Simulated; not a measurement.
# O10Sr2CsNb3, PBE: a self-consistent calculation at fixed positions

Program: an electronic-structure code (development build), plane waves with its own PAW datasets. The cell is a known structure type with other elements put in, at an estimated volume. It was generated, and needn't be a real material.

## Input

Lengths are in Å, energies in eV and positions fractional. Keys for the starting density, mixing and convergence are left out.

```yaml
crystal:
  lattice:
    - [3.864457, 0.0, 0.0]
    - [0.0, 3.864457, 0.0]
    - [0.0, 0.0, 15.39826]
  atoms:
    - { symbol: O, position: [0.0, 0.5, 0.257] }
    - { symbol: O, position: [0.5, 0.0, 0.257] }
    - { symbol: O, position: [0.0, 0.5, 0.743] }
    - { symbol: O, position: [0.5, 0.0, 0.743] }
    - { symbol: Sr, position: [0.5, 0.5, 0.1442] }
    - { symbol: Sr, position: [0.5, 0.5, 0.8558] }
    - { symbol: O, position: [0.0, 0.0, 0.396] }
    - { symbol: O, position: [0.0, 0.0, 0.604] }
    - { symbol: Cs, position: [0.5, 0.5, 0.5] }
    - { symbol: Nb, position: [0.0, 0.0, 0.2832] }
    - { symbol: Nb, position: [0.0, 0.0, 0.7168] }
    - { symbol: O, position: [0.0, 0.0, 0.128] }
    - { symbol: O, position: [0.0, 0.0, 0.872] }
    - { symbol: O, position: [0.0, 0.5, 0.0] }
    - { symbol: O, position: [0.5, 0.0, 0.0] }
    - { symbol: Nb, position: [0.0, 0.0, 0.0] }
kpoints:
  mp_grid: { grid: [5, 5, 2], shift: [0.0, 0.0, 0.5] }
magnetization:
  spin_polarized: false
scf:
  occupations: { method: fermi_dirac }
  lower_state_search: "off"
hamiltonian:
  pseudopotentials: { kind: paw }
  xc: pbe
basis:
  ecutwfc: 420
```

## Result

- Free energy: -32110.1186 eV per cell, -2006.8824 eV per atom (its zero depends on the PAW datasets)
- Energy extrapolated to zero smearing: -32110.1186 eV per cell
- Valence electrons: 128
- k-points at the start of the run: 6
- Spin: not polarised

Electrons near each atom are the smooth valence density's integral over a sphere (radii in Å: O 0.95, Sr 1.40, Cs 1.40, Nb 1.40). The spheres may overlap, only waves up to 11 Å⁻¹ are summed, and the values aren't ionic charges.

| Atom | Electrons |
|---|---|
| O 1 | 5.81 |
| O 2 | 5.81 |
| O 3 | 5.81 |
| O 4 | 5.81 |
| Sr 5 | 8.08 |
| Sr 6 | 8.08 |
| O 7 | 5.76 |
| O 8 | 5.76 |
| Cs 9 | 6.70 |
| Nb 10 | 12.47 |
| Nb 11 | 12.47 |
| O 12 | 5.72 |
| O 13 | 5.72 |
| O 14 | 5.84 |
| O 15 | 5.84 |
| Nb 16 | 12.45 |

Long-wave Fourier components of the smooth valence density, as its integral over the cell times exp(-iG·r), in electrons:

| h k l | d, Å | Re | Im |
|---|---|---|---|
| 0 0 1 | 15.398 | 20.3 | 0.00 |
| 0 0 2 | 7.699 | -15.1 | 0.00 |
| 0 0 3 | 5.133 | 12.1 | 0.00 |
| 0 1 0 | 3.865 | 29.1 | 0.00 |
| 1 0 0 | 3.865 | 29.1 | 0.00 |
| 0 0 4 | 3.850 | 24.5 | 0.00 |
| 0 1 1 | 3.748 | 0.88 | 0.00 |
| 0 1 -1 | 3.748 | 0.88 | 0.00 |
| 1 0 1 | 3.748 | 0.88 | 0.00 |
| 1 0 -1 | 3.748 | 0.88 | 0.00 |
| 0 1 2 | 3.454 | -5.30 | 0.00 |
| 0 1 -2 | 3.454 | -5.30 | 0.00 |
| 1 0 2 | 3.454 | -5.30 | 0.00 |
| 1 0 -2 | 3.454 | -5.30 | 0.00 |

This state isn't known to be the ground state.
